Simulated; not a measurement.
# Mn2, PBE: a self-consistent calculation at fixed positions

Program: an electronic-structure code (development build), plane waves with its own PAW datasets. The cell is a known structure type with other elements put in, at an estimated volume. It was generated, and needn't be a real material.

## Input

Lengths are in Å, energies in eV and positions fractional. Keys for the starting density, mixing and convergence are left out.

```yaml
crystal:
  lattice:
    - [2.73695475, 0.0, 0.0]
    - [-1.36847738, 2.37027234, 0.0]
    - [0.0, 0.0, 4.4338667]
  atoms:
    - { symbol: Mn, position: [0.333333333, 0.666666667, 0.25], spin: 2.62, spin_axis: [0.0, 0.0, 1.0] }
    - { symbol: Mn, position: [0.666666667, 0.333333333, 0.75], spin: 2.62, spin_axis: [0.89073, 0.0, -0.45453] }
kpoints:
  mp_grid: { grid: [7, 7, 4], shift: [0.0, 0.0, 0.0] }
magnetization:
  noncollinear: true
  spin_orbit: false
scf:
  occupations: { method: cold, width: 0.0412 }
hamiltonian:
  pseudopotentials: { kind: paw }
  xc: pbe
basis:
  ecutwfc: 420
```

## Result

The moments were held by a constraint that the input above leaves out: spin_locking {"lock_directions": true}.

- Free energy: -7796.7641 eV per cell, -3898.3820 eV per atom (its zero depends on the PAW datasets)
- Energy extrapolated to zero smearing: -7796.7639 eV per cell
- Valence electrons: 30
- k-points at the start of the run: 24
- Spin: spinor wavefunctions
- Total spin moment of the cell: about (2.8, 0.0, 1.7) μB

Electrons near each atom are the smooth valence density's integral over a sphere (radii in Å: Mn 1.40). The spheres may overlap, only waves up to 11 Å⁻¹ are summed, and the values aren't ionic charges. The spin moments are the program's own, under a smooth weight round each atom that overlaps its neighbours', so an atom can show some of a neighbour's spin and they needn't add up to the total.

| Atom | Electrons | Spin moment (x, y, z), μB |
|---|---|---|
| Mn 1 | 14.40 | 0.02, 0.00, 2.87 |
| Mn 2 | 14.40 | 2.56, 0.00, -1.28 |

Long-wave Fourier components of the smooth valence density, as its integral over the cell times exp(-iG·r), in electrons:

| h k l | d, Å | Re | Im |
|---|---|---|---|
| 1 0 0 | 2.370 | -8.74 | 0.00 |
| 1 -1 0 | 2.370 | -8.74 | 0.00 |
| 0 1 0 | 2.370 | -8.74 | 0.00 |
| 0 0 2 | 2.217 | -16.5 | 0.00 |
| 0 1 1 | 2.090 | 13.5 | 0.00 |
| 0 1 -1 | 2.090 | -13.5 | 0.00 |
| 1 0 1 | 2.090 | -13.5 | 0.00 |
| 1 0 -1 | 2.090 | 13.5 | 0.00 |
| 1 -1 1 | 2.090 | 13.5 | 0.00 |
| 1 -1 -1 | 2.090 | -13.5 | 0.00 |
| 1 -1 2 | 1.619 | 5.89 | 0.00 |
| 1 -1 -2 | 1.619 | 5.89 | 0.00 |
| 0 1 2 | 1.619 | 5.89 | 0.00 |
| 0 1 -2 | 1.619 | 5.89 | 0.00 |
